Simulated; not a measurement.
# SBi2C2, HSE06: a self-consistent calculation at fixed positions

Program: an electronic-structure code (development build), plane waves with its own PAW datasets. The cell is a known structure type with other elements put in, then strained and with its atoms displaced. It was generated, and needn't be a real material.

## Input

Lengths are in Å, energies in eV and positions fractional. Keys for the starting density, mixing and convergence are left out.

```yaml
crystal:
  lattice:
    - [0.006143, 3.80969, 0.002259]
    - [3.821872, 0.006143, 0.00118]
    - [1.912156, 1.904371, -5.985767]
  atoms:
    - { symbol: S, position: [0.94943, 0.921201, 0.023158] }
    - { symbol: Bi, position: [0.30503, 0.433766, 0.292937] }
    - { symbol: Bi, position: [0.616029, 0.667996, 0.733362] }
    - { symbol: C, position: [0.429858, 0.987367, 0.001445] }
    - { symbol: C, position: [0.065807, 0.456584, 0.021635] }
kpoints:
  mp_grid: { grid: [3, 3, 2], shift: [0, 0, 0] }
magnetization:
  spin_polarized: false
scf:
  occupations: { method: fermi_dirac, width: 0.0217 }
hamiltonian:
  pseudopotentials: { kind: paw }
  xc: hse06
basis:
  ecutwfc: 420
```

## Result

The hybrid ran on the mesh above. Its free energy and density were then corrected to a 5×5×3 mesh, by adding the change that a PBE run showed between the two meshes.

- Free energy: -26194.6862 eV per cell, -5238.9372 eV per atom (its zero depends on the PAW datasets)
- Valence electrons: 44
- k-points at the start of the run: 10
- Spin: not polarised

Electrons near each atom are the smooth valence density's integral over a sphere (radii in Å: S 1.32, Bi 1.40, C 1.06). The spheres may overlap, only waves up to 11 Å⁻¹ are summed, and the values aren't ionic charges.

| Atom | Electrons |
|---|---|
| S 1 | 6.11 |
| Bi 2 | 12.89 |
| Bi 3 | 12.83 |
| C 4 | 3.85 |
| C 5 | 3.86 |

Long-wave Fourier components of the smooth valence density, as its integral over the cell times exp(-iG·r), in electrons:

| h k l | d, Å | Re | Im |
|---|---|---|---|
| 0 0 1 | 5.987 | 7.12 | -0.82 |
| 0 1 0 | 3.642 | -10.2 | 5.41 |
| 0 1 1 | 3.640 | -5.87 | 4.74 |
| 1 0 0 | 3.632 | -6.97 | -3.79 |
| 1 0 1 | 3.629 | -9.98 | -4.21 |
| 0 0 2 | 2.994 | -7.44 | 1.02 |
| 0 1 -1 | 2.761 | 13.0 | -2.05 |
| 0 1 2 | 2.760 | 13.9 | -5.66 |
| 1 0 -1 | 2.758 | 14.5 | 3.71 |
| 1 0 2 | 2.754 | 13.6 | -1.27 |
| 1 1 1 | 2.703 | 11.7 | -1.26 |
| 1 -1 0 | 2.694 | 9.92 | 7.52 |
| 1 1 0 | 2.464 | -3.93 | 0.79 |
| 1 1 2 | 2.462 | -4.50 | 1.39 |

This state isn't known to be the ground state.
